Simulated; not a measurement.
# Sr4Te3, r2SCAN: a self-consistent calculation at fixed positions

Program: an electronic-structure code (development build), plane waves with its own PAW datasets. The cell is a crystal's, with a point defect. It was generated, and needn't be a real material.

## Input

Lengths are in Å, energies in eV and positions fractional. Keys for the starting density, mixing and convergence are left out.

```yaml
crystal:
  lattice:
    - [-3.072892, -0.06198, 3.153712]
    - [2.975714, -6.22534, 3.180493]
    - [3.155918, 6.281584, 3.112778]
  atoms:
    - { symbol: Sr, position: [0.986338, 0.008977, 0.011449] }
    - { symbol: Sr, position: [0.997461, 0.503418, 0.507373] }
    - { symbol: Sr, position: [0.517278, 0.99873, 0.49814] }
    - { symbol: Sr, position: [0.50784, 0.497873, 0.99363] }
    - { symbol: Te, position: [0.001503, 0.248088, 0.748668] }
    - { symbol: Te, position: [0.998156, 0.743606, 0.246769] }
    - { symbol: Te, position: [0.521096, 0.736573, 0.740261] }
kpoints:
  mp_grid: { grid: [4, 3, 3], shift: [0.0, 0.5, 0.0] }
magnetization:
  spin_polarized: false
scf:
  occupations: { method: fermi_dirac }
  lower_state_search: "off"
hamiltonian:
  pseudopotentials: { kind: paw }
  xc: r2scan
basis:
  ecutwfc: 500
```

## Result

- Free energy: -35215.2843 eV per cell, -5030.7549 eV per atom (its zero depends on the PAW datasets)
- Energy extrapolated to zero smearing: -35215.2439 eV per cell
- Valence electrons: 88
- k-points at the start of the run: 19
- Spin: not polarised

Electrons near each atom are the smooth valence density's integral over a sphere (radii in Å: Sr 1.40, Te 1.40). The spheres may overlap, only waves up to 11 Å⁻¹ are summed, and the values aren't ionic charges.

| Atom | Electrons |
|---|---|
| Sr 1 | 8.03 |
| Sr 2 | 8.10 |
| Sr 3 | 8.10 |
| Sr 4 | 8.11 |
| Te 5 | 14.38 |
| Te 6 | 14.38 |
| Te 7 | 14.39 |

Long-wave Fourier components of the smooth valence density, as its integral over the cell times exp(-iG·r), in electrons:

| h k l | d, Å | Re | Im |
|---|---|---|---|
| 0 0 1 | 7.232 | -0.75 | 14.4 |
| 0 1 0 | 7.142 | -1.66 | 14.0 |
| 0 1 -1 | 6.251 | -14.0 | 0.56 |
| 1 0 0 | 4.400 | 12.3 | 3.37 |
| 0 1 1 | 4.391 | 12.2 | -2.57 |
| 1 1 0 | 3.811 | -1.12 | -10.7 |
| 0 1 -2 | 3.785 | -0.41 | -10.8 |
| 1 0 1 | 3.768 | -0.50 | -11.4 |
| 1 0 -1 | 3.751 | 1.98 | 11.3 |
| 0 2 -1 | 3.746 | -0.73 | 10.7 |
| 1 -1 0 | 3.685 | 2.30 | 11.6 |
| 1 1 -1 | 3.647 | -10.7 | 0.66 |
| 0 0 2 | 3.616 | -10.7 | -2.72 |
| 0 2 0 | 3.571 | -10.5 | -3.60 |

This state isn't known to be the ground state.
